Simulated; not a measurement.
# Rb2Br6W, r2SCAN: a self-consistent calculation at fixed positions

Program: an electronic-structure code (development build), plane waves with its own PAW datasets. The cell matches entry 8104193 of the Crystallography Open Database, at 0.997 times its volume per atom.

## Input

Lengths are in Å, energies in eV and positions fractional. Keys for the starting density, mixing and convergence are left out.

```yaml
crystal:
  lattice:
    - [0.0, 5.239355, 5.239355]
    - [5.239355, 0.0, 5.239355]
    - [5.239355, 5.239355, 0.0]
  atoms:
    - { symbol: Rb, position: [0.25, 0.25, 0.25] }
    - { symbol: Rb, position: [0.75, 0.75, 0.75] }
    - { symbol: Br, position: [0.75979, 0.24021, 0.24021] }
    - { symbol: Br, position: [0.24021, 0.75979, 0.24021] }
    - { symbol: Br, position: [0.24021, 0.75979, 0.75979] }
    - { symbol: Br, position: [0.75979, 0.24021, 0.75979] }
    - { symbol: Br, position: [0.24021, 0.24021, 0.75979] }
    - { symbol: Br, position: [0.75979, 0.75979, 0.24021] }
    - { symbol: W, position: [0.0, 0.0, 0.0] }
kpoints:
  mp_grid: { grid: [3, 3, 3], shift: [0.0, 0.0, 0.0] }
magnetization:
  spin_polarized: false
scf:
  occupations: { method: fermi_dirac, width: 0.0134 }
  lower_state_search: "off"
hamiltonian:
  pseudopotentials: { kind: paw }
  xc: r2scan
basis:
  ecutwfc: 500
```

## Result

- Free energy: -33721.1228 eV per cell, -3746.7914 eV per atom (its zero depends on the PAW datasets)
- Energy extrapolated to zero smearing: -33721.1180 eV per cell
- Valence electrons: 74
- k-points at the start of the run: 4
- Spin: not polarised

Electrons near each atom are the smooth valence density's integral over a sphere (radii in Å: Rb 1.40, Br 1.40, W 1.40). The spheres may overlap, only waves up to 11 Å⁻¹ are summed, and the values aren't ionic charges.

| Atom | Electrons |
|---|---|
| Rb 1 | 7.44 |
| Rb 2 | 7.44 |
| Br 3 | 6.15 |
| Br 4 | 6.15 |
| Br 5 | 6.15 |
| Br 6 | 6.15 |
| Br 7 | 6.15 |
| Br 8 | 6.15 |
| W 9 | 12.30 |

Long-wave Fourier components of the smooth valence density, as its integral over the cell times exp(-iG·r), in electrons:

| h k l | d, Å | Re | Im |
|---|---|---|---|
| 0 0 1 | 6.050 | 13.7 | 0.00 |
| 0 1 0 | 6.050 | 13.7 | 0.00 |
| 1 0 0 | 6.050 | 13.7 | 0.00 |
| 1 1 1 | 6.050 | 13.7 | 0.00 |
| 0 1 1 | 5.239 | 8.30 | 0.00 |
| 1 0 1 | 5.239 | 8.30 | 0.00 |
| 1 1 0 | 5.239 | 8.30 | 0.00 |
| 1 2 1 | 3.705 | 11.4 | 0.00 |
| 2 1 1 | 3.705 | 11.4 | 0.00 |
| 0 1 -1 | 3.705 | 11.4 | 0.00 |
| 1 0 -1 | 3.705 | 11.4 | 0.00 |
| 1 1 2 | 3.705 | 11.4 | 0.00 |
| 1 -1 0 | 3.705 | 11.4 | 0.00 |
| 0 1 2 | 3.159 | 7.26 | 0.00 |

This state isn't known to be the ground state.
